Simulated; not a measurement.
# Hg4O4, PBE: a self-consistent calculation at fixed positions

Program: an electronic-structure code (development build), plane waves with its own PAW datasets. The cell is strained, with displaced atoms. It was generated, and needn't be a real material.

## Input

Lengths are in Å, energies in eV and positions fractional. Keys for the starting density, mixing and convergence are left out.

```yaml
crystal:
  lattice:
    - [6.674666, -0.012587, -0.011138]
    - [-0.010509, 5.534931, 0.019159]
    - [-0.005932, 0.012222, 3.56307]
  atoms:
    - { symbol: Hg, position: [0.117694, 0.230296, 0.249328] }
    - { symbol: Hg, position: [0.38375, 0.760009, 0.787143] }
    - { symbol: Hg, position: [0.59872, 0.25813, 0.260131] }
    - { symbol: Hg, position: [0.882156, 0.71869, 0.750724] }
    - { symbol: O, position: [0.357418, 0.253416, 0.590174] }
    - { symbol: O, position: [0.133734, 0.735, 0.102046] }
    - { symbol: O, position: [0.869628, 0.247657, 0.91062] }
    - { symbol: O, position: [0.650729, 0.75029, 0.441492] }
kpoints:
  mp_grid: { grid: [3, 3, 5], shift: [0.0, 0.0, 0.5] }
magnetization:
  spin_polarized: false
scf:
  occupations: { method: fermi_dirac, width: 0.0388 }
  lower_state_search: "off"
hamiltonian:
  pseudopotentials: { kind: paw }
  xc: pbe
basis:
  ecutwfc: 420
```

## Result

- Free energy: -57515.4871 eV per cell, -7189.4359 eV per atom (its zero depends on the PAW datasets)
- Energy extrapolated to zero smearing: -57515.4871 eV per cell
- Valence electrons: 104
- k-points at the start of the run: 23
- Spin: not polarised

Electrons near each atom are the smooth valence density's integral over a sphere (radii in Å: Hg 1.40, O 0.95). The spheres may overlap, only waves up to 11 Å⁻¹ are summed, and the values aren't ionic charges.

| Atom | Electrons |
|---|---|
| Hg 1 | 18.70 |
| Hg 2 | 18.60 |
| Hg 3 | 18.60 |
| Hg 4 | 18.80 |
| O 5 | 5.61 |
| O 6 | 5.57 |
| O 7 | 5.53 |
| O 8 | 5.61 |

Long-wave Fourier components of the smooth valence density, as its integral over the cell times exp(-iG·r), in electrons:

| h k l | d, Å | Re | Im |
|---|---|---|---|
| 1 0 0 | 6.675 | -0.62 | -1.41 |
| 0 1 0 | 5.535 | -1.57 | -0.23 |
| 1 -1 0 | 4.268 | 0.81 | -4.93 |
| 1 1 0 | 4.253 | -3.02 | -2.86 |
| 0 0 1 | 3.563 | 1.87 | 0.18 |
| 2 0 0 | 3.337 | 4.92 | 0.80 |
| 1 0 -1 | 3.147 | 10.6 | -3.22 |
| 1 0 1 | 3.139 | 6.34 | -2.43 |
| 0 1 1 | 3.005 | -40.1 | 0.71 |
| 0 1 -1 | 2.987 | 39.9 | 5.36 |
| 2 -1 0 | 2.863 | 29.7 | 1.09 |
| 2 1 0 | 2.853 | -29.9 | -5.29 |
| 0 2 0 | 2.767 | -61.5 | -5.34 |
| 1 -1 -1 | 2.745 | -11.5 | 6.42 |

This state isn't known to be the ground state.
